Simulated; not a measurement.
# OsMgBa2O6, PBE +U: a self-consistent calculation at fixed positions

Program: an electronic-structure code (development build), plane waves with its own PAW datasets. The cell is a known structure type with other elements put in, at an estimated volume. It was generated, and needn't be a real material.

## Input

Lengths are in Å, energies in eV and positions fractional. Keys for the starting density, mixing and convergence are left out.

```yaml
crystal:
  lattice:
    - [0.0, 4.00865519, 4.00865519]
    - [4.00865519, 0.0, 4.00865519]
    - [4.00865519, 4.00865519, 0.0]
  atoms:
    - { symbol: Os, position: [0.0, 0.0, 0.0], spin: 2.0 }
    - { symbol: Mg, position: [0.5, 0.5, 0.5] }
    - { symbol: Ba, position: [0.25, 0.25, 0.25] }
    - { symbol: Ba, position: [0.75, 0.75, 0.75] }
    - { symbol: O, position: [0.761933229, 0.238066771, 0.238066771] }
    - { symbol: O, position: [0.238066771, 0.761933229, 0.761933229] }
    - { symbol: O, position: [0.238066771, 0.761933229, 0.238066771] }
    - { symbol: O, position: [0.761933229, 0.238066771, 0.761933229] }
    - { symbol: O, position: [0.238066771, 0.238066771, 0.761933229] }
    - { symbol: O, position: [0.761933229, 0.761933229, 0.238066771] }
kpoints:
  mp_grid: { grid: [4, 4, 4], shift: [0.0, 0.0, 0.0] }
magnetization:
  spin_polarized: true
scf:
  occupations: { method: fermi_dirac }
hamiltonian:
  pseudopotentials: { kind: paw }
  xc: pbe
  hubbard:
    projectors: all-electron-ortho-atomic
    sites: [{ species: Os, l: d, u_eff: 2.59 }]
basis:
  ecutwfc: 420
```

## Result

- Free energy: -28616.5486 eV per cell, -2861.6549 eV per atom (its zero depends on the PAW datasets)
- Energy extrapolated to zero smearing: -28616.4897 eV per cell
- Valence electrons: 82
- k-points at the start of the run: 8
- Spin: collinear
- Total spin moment of the cell: about 2.0 μB

Electrons near each atom are the smooth valence density's integral over a sphere (radii in Å: Os 1.40, Mg 1.40, Ba 1.40, O 0.95). The spheres may overlap, only waves up to 11 Å⁻¹ are summed, and the values aren't ionic charges. The spin moments are the program's own, from other spheres that don't overlap.

| Atom | Electrons | Spin moment, μB |
|---|---|---|
| Os 1 | 15.97 | 0.89 |
| Mg 2 | 9.55 | 0.00 |
| Ba 3 | 7.43 | 0.01 |
| Ba 4 | 7.43 | 0.01 |
| O 5 | 5.75 | 0.07 |
| O 6 | 5.75 | 0.07 |
| O 7 | 5.75 | 0.07 |
| O 8 | 5.75 | 0.07 |
| O 9 | 5.75 | 0.07 |
| O 10 | 5.75 | 0.07 |

Eigenvalues of the Hubbard occupation matrices (spin up; spin down):

- Os 1 5d: 0.47 0.47 0.86 0.86 0.86; 0.43 0.43 0.43 0.45 0.45

Long-wave Fourier components of the smooth valence density, as its integral over the cell times exp(-iG·r), in electrons:

| h k l | d, Å | Re | Im |
|---|---|---|---|
| 0 0 1 | 4.629 | 6.17 | 0.00 |
| 0 1 0 | 4.629 | 6.17 | 0.00 |
| 1 0 0 | 4.629 | 6.17 | 0.00 |
| 1 1 1 | 4.629 | 6.17 | 0.00 |
| 0 1 1 | 4.009 | 18.9 | 0.00 |
| 1 0 1 | 4.009 | 18.9 | 0.00 |
| 1 1 0 | 4.009 | 18.9 | 0.00 |
| 0 1 -1 | 2.834 | 12.9 | 0.00 |
| 1 0 -1 | 2.834 | 12.9 | 0.00 |
| 1 1 2 | 2.834 | 12.9 | 0.00 |
| 1 -1 0 | 2.834 | 12.9 | 0.00 |
| 1 2 1 | 2.834 | 12.9 | 0.00 |
| 2 1 1 | 2.834 | 12.9 | 0.00 |
| 0 1 2 | 2.417 | -0.10 | 0.00 |

This state isn't known to be the ground state.
